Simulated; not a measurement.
# Ce2As2, r2SCAN: a self-consistent calculation at fixed positions

Program: an electronic-structure code (development build), plane waves with its own PAW datasets. The cell is a known structure type with other elements put in, at an estimated volume. It was generated, and needn't be a real material.

## Input

Lengths are in Å, energies in eV and positions fractional. Keys for the starting density, mixing and convergence are left out.

```yaml
crystal:
  lattice:
    - [3.06471015, 3.06471015, 0.0]
    - [-3.06471015, 3.06471015, 0.0]
    - [0.0, 0.0, 6.1294203]
  atoms:
    - { symbol: Ce, position: [0.0, 0.0, 0.0], spin: 1.0 }
    - { symbol: Ce, position: [0.5, 0.5, 0.5], spin: -1.0 }
    - { symbol: As, position: [0.0, 0.0, 0.5] }
    - { symbol: As, position: [0.5, 0.5, 0.0] }
kpoints:
  mp_grid: { grid: [4, 4, 3], shift: [0.5, 0.5, 0.0] }
magnetization:
  spin_polarized: true
scf:
  occupations: { method: gaussian, width: 0.0838 }
hamiltonian:
  pseudopotentials: { kind: paw }
  xc: r2scan
basis:
  ecutwfc: 500
```

## Result

- Free energy: -22915.5834 eV per cell, -5728.8958 eV per atom (its zero depends on the PAW datasets)
- Energy extrapolated to zero smearing: -22915.5779 eV per cell
- Valence electrons: 54
- k-points at the start of the run: 6
- Spin: collinear
- Total spin moment of the cell: about 0.0 μB

Electrons near each atom are the smooth valence density's integral over a sphere (radii in Å: Ce 1.40, As 1.40). The spheres may overlap, only waves up to 11 Å⁻¹ are summed, and the values aren't ionic charges. The spin moments are the program's own, from other spheres that don't overlap.

| Atom | Electrons | Spin moment, μB |
|---|---|---|
| Ce 1 | 9.22 | 0.95 |
| Ce 2 | 9.22 | -0.95 |
| As 3 | 14.22 | 0.01 |
| As 4 | 14.22 | -0.01 |

Long-wave Fourier components of the smooth valence density, as its integral over the cell times exp(-iG·r), in electrons:

| h k l | d, Å | Re | Im |
|---|---|---|---|
| 1 0 1 | 3.539 | -10.8 | 0.00 |
| 1 0 -1 | 3.539 | -10.8 | 0.00 |
| 0 1 1 | 3.539 | -10.8 | 0.00 |
| 0 1 -1 | 3.539 | -10.8 | 0.00 |
| 1 -1 0 | 3.065 | 30.0 | 0.00 |
| 0 0 2 | 3.065 | 30.0 | 0.00 |
| 1 1 0 | 3.065 | 30.0 | 0.00 |
| 1 -1 2 | 2.167 | 19.7 | 0.00 |
| 1 -1 -2 | 2.167 | 19.7 | 0.00 |
| 2 0 0 | 2.167 | 19.6 | 0.00 |
| 0 2 0 | 2.167 | 19.6 | 0.00 |
| 1 1 2 | 2.167 | 19.7 | 0.00 |
| 1 1 -2 | 2.167 | 19.7 | 0.00 |
| 0 1 3 | 1.848 | -10.9 | 0.00 |

This state isn't known to be the ground state. An open f shell has many self-consistent states, and a run often ends in a higher one.
